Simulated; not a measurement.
# CsO, PBEsol: a self-consistent calculation at fixed positions

Program: an electronic-structure code (development build), plane waves with its own PAW datasets. The cell is a known structure type with other elements put in, then strained and with its atoms displaced. It was generated, and needn't be a real material.

## Input

Lengths are in Å, energies in eV and positions fractional. Keys for the starting density, mixing and convergence are left out.

```yaml
crystal:
  lattice:
    - [0.068777, 2.696804, 2.822307]
    - [2.930017, -0.007003, 2.898088]
    - [2.866467, 2.709034, 0.056547]
  atoms:
    - { symbol: Cs, position: [0.03153, 0.021166, 0.029465] }
    - { symbol: O, position: [0.561256, 0.477291, 0.495065] }
kpoints:
  mp_grid: { grid: [6, 6, 6], shift: [0.0, 0.0, 0.0] }
magnetization:
  spin_polarized: false
scf:
  occupations: { method: methfessel_paxton, width: 0.1997 }
  lower_state_search: "off"
hamiltonian:
  pseudopotentials: { kind: paw }
  xc: pbesol
basis:
  ecutwfc: 420
```

## Result

- Free energy: -6145.0597 eV per cell, -3072.5299 eV per atom (its zero depends on the PAW datasets)
- Energy extrapolated to zero smearing: -6145.0592 eV per cell
- Valence electrons: 15
- k-points at the start of the run: 112
- Spin: not polarised

Electrons near each atom are the smooth valence density's integral over a sphere (radii in Å: Cs 1.40, O 0.95). The spheres may overlap, only waves up to 11 Å⁻¹ are summed, and the values aren't ionic charges.

| Atom | Electrons |
|---|---|
| Cs 1 | 6.71 |
| O 2 | 5.40 |

Long-wave Fourier components of the smooth valence density, as its integral over the cell times exp(-iG·r), in electrons:

| h k l | d, Å | Re | Im |
|---|---|---|---|
| 0 1 0 | 3.284 | -1.18 | -1.13 |
| 1 1 1 | 3.273 | -1.55 | -0.73 |
| 0 0 1 | 3.192 | -1.34 | -0.75 |
| 1 0 0 | 3.173 | -1.03 | 1.08 |
| 0 1 1 | 2.861 | 6.81 | -0.09 |
| 1 1 0 | 2.830 | 6.63 | -1.87 |
| 1 0 1 | 2.706 | 6.08 | -2.32 |
| 1 2 1 | 2.060 | 3.60 | -0.65 |
| 1 1 2 | 1.968 | 3.21 | -0.84 |
| 1 0 -1 | 1.967 | 3.09 | -1.15 |
| 1 -1 0 | 1.964 | 2.97 | -1.47 |
| 0 1 -1 | 1.963 | 3.33 | 0.34 |
| 2 1 1 | 1.949 | 2.69 | -1.89 |
| 0 2 1 | 1.737 | -2.16 | -0.76 |

This state isn't known to be the ground state.
